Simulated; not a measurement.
# Se5SReCs2, r2SCAN: a self-consistent calculation at fixed positions

Program: an electronic-structure code (development build), plane waves with its own PAW datasets. The cell is a crystal's, with a point defect. It was generated, and needn't be a real material.

## Input

Lengths are in Å, energies in eV and positions fractional. Keys for the starting density, mixing and convergence are left out.

```yaml
crystal:
  lattice:
    - [3.590382, 6.032493, -0.098975]
    - [-3.415485, 5.931517, -0.134011]
    - [0.027479, -0.105502, 5.384533]
  atoms:
    - { symbol: Se, position: [0.170795, 0.663092, 0.770901] }
    - { symbol: Se, position: [0.174248, 0.154748, 0.790197] }
    - { symbol: Se, position: [0.67639, 0.169901, 0.787392] }
    - { symbol: Se, position: [0.828804, 0.328692, 0.217629] }
    - { symbol: S, position: [0.337842, 0.837097, 0.20665] }
    - { symbol: Se, position: [0.840019, 0.82081, 0.223897] }
    - { symbol: Re, position: [0.984545, 0.002488, 0.006035] }
    - { symbol: Cs, position: [0.341809, 0.338438, 0.301332] }
    - { symbol: Cs, position: [0.669109, 0.668084, 0.694229] }
kpoints:
  mp_grid: { grid: [3, 3, 4], shift: [0.5, 0.0, 0.0] }
magnetization:
  spin_polarized: false
scf:
  occupations: { method: fermi_dirac }
  lower_state_search: "off"
hamiltonian:
  pseudopotentials: { kind: paw }
  xc: r2scan
basis:
  ecutwfc: 500
```

## Result

- Free energy: -50549.5609 eV per cell, -5616.6179 eV per atom (its zero depends on the PAW datasets)
- Energy extrapolated to zero smearing: -50549.4244 eV per cell
- Valence electrons: 119
- k-points at the start of the run: 19
- Spin: not polarised

Electrons near each atom are the smooth valence density's integral over a sphere (radii in Å: Se 1.40, S 1.32, Re 1.40, Cs 1.40). The spheres may overlap, only waves up to 11 Å⁻¹ are summed, and the values aren't ionic charges.

| Atom | Electrons |
|---|---|
| Se 1 | 15.05 |
| Se 2 | 15.00 |
| Se 3 | 15.24 |
| Se 4 | 15.22 |
| S 5 | 5.21 |
| Se 6 | 15.11 |
| Re 7 | 14.27 |
| Cs 8 | 6.75 |
| Cs 9 | 6.75 |

Long-wave Fourier components of the smooth valence density, as its integral over the cell times exp(-iG·r), in electrons:

| h k l | d, Å | Re | Im |
|---|---|---|---|
| 1 0 0 | 6.121 | 24.8 | 9.47 |
| 1 1 0 | 5.977 | 17.3 | 8.73 |
| 0 1 0 | 5.967 | 15.4 | -7.64 |
| 0 0 1 | 5.381 | 22.9 | 8.48 |
| 1 1 -1 | 4.080 | 19.1 | -4.19 |
| 1 0 -1 | 4.063 | -7.06 | 7.06 |
| 0 1 -1 | 4.055 | 8.51 | -8.32 |
| 1 0 1 | 4.021 | 36.4 | -2.29 |
| 0 1 1 | 3.940 | 20.4 | 1.10 |
| 1 1 1 | 3.923 | 7.84 | 5.51 |
| 2 1 0 | 3.508 | 1.97 | 3.98 |
| 1 -1 0 | 3.502 | 1.88 | -0.80 |
| 1 2 0 | 3.420 | -15.2 | -5.19 |
| 2 0 0 | 3.061 | -25.6 | -3.50 |

This state isn't known to be the ground state.
